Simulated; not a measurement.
# ClSi2Br2, r2SCAN: a self-consistent calculation at fixed positions

Program: an electronic-structure code (development build), plane waves with its own PAW datasets. The cell is a known structure type with other elements put in, then strained and with its atoms displaced. It was generated, and needn't be a real material.

## Input

Lengths are in Å, energies in eV and positions fractional. Keys for the starting density, mixing and convergence are left out.

```yaml
crystal:
  lattice:
    - [0.000988, 4.537241, 0.000957]
    - [4.541166, 0.000988, 0.002075]
    - [2.268384, 2.267873, -5.899483]
  atoms:
    - { symbol: Cl, position: [0.969475, 0.944381, 0.025007] }
    - { symbol: Si, position: [0.377231, 0.38734, 0.217026] }
    - { symbol: Si, position: [0.59855, 0.611865, 0.786411] }
    - { symbol: Br, position: [0.731952, 0.234954, 0.512204] }
    - { symbol: Br, position: [0.239827, 0.737155, 0.506858] }
kpoints:
  mp_grid: { grid: [4, 4, 3], shift: [0.5, 0.0, 0.0] }
magnetization:
  spin_polarized: false
scf:
  occupations: { method: cold, width: 0.2721 }
  lower_state_search: "off"
hamiltonian:
  pseudopotentials: { kind: paw }
  xc: r2scan
basis:
  ecutwfc: 500
```

## Result

- Free energy: -7945.7807 eV per cell, -1589.1561 eV per atom (its zero depends on the PAW datasets)
- Energy extrapolated to zero smearing: -7945.7699 eV per cell
- Valence electrons: 29
- k-points at the start of the run: 24
- Spin: not polarised

Electrons near each atom are the smooth valence density's integral over a sphere (radii in Å: Cl 1.28, Si 1.40, Br 1.40). The spheres may overlap, only waves up to 11 Å⁻¹ are summed, and the values aren't ionic charges.

| Atom | Electrons |
|---|---|
| Cl 1 | 6.10 |
| Si 2 | 2.68 |
| Si 3 | 2.72 |
| Br 4 | 6.08 |
| Br 5 | 6.07 |

Long-wave Fourier components of the smooth valence density, as its integral over the cell times exp(-iG·r), in electrons:

| h k l | d, Å | Re | Im |
|---|---|---|---|
| 0 0 1 | 5.901 | -3.99 | -0.28 |
| 0 1 0 | 4.239 | 1.90 | 1.71 |
| 0 1 1 | 4.237 | 2.00 | 0.99 |
| 1 0 0 | 4.236 | 1.82 | 0.71 |
| 1 0 1 | 4.234 | 2.10 | -0.01 |
| 1 1 1 | 3.210 | -0.47 | 0.87 |
| 1 -1 0 | 3.209 | -0.27 | -0.45 |
| 0 1 -1 | 2.975 | 3.66 | 1.70 |
| 1 0 -1 | 2.973 | 4.23 | 1.29 |
| 0 1 2 | 2.972 | 3.99 | 0.13 |
| 1 0 2 | 2.972 | 4.18 | -0.40 |
| 0 0 2 | 2.950 | 7.23 | -1.68 |
| 1 1 0 | 2.821 | 7.99 | 2.56 |
| 1 -1 1 | 2.820 | 8.42 | -1.27 |

This state isn't known to be the ground state.
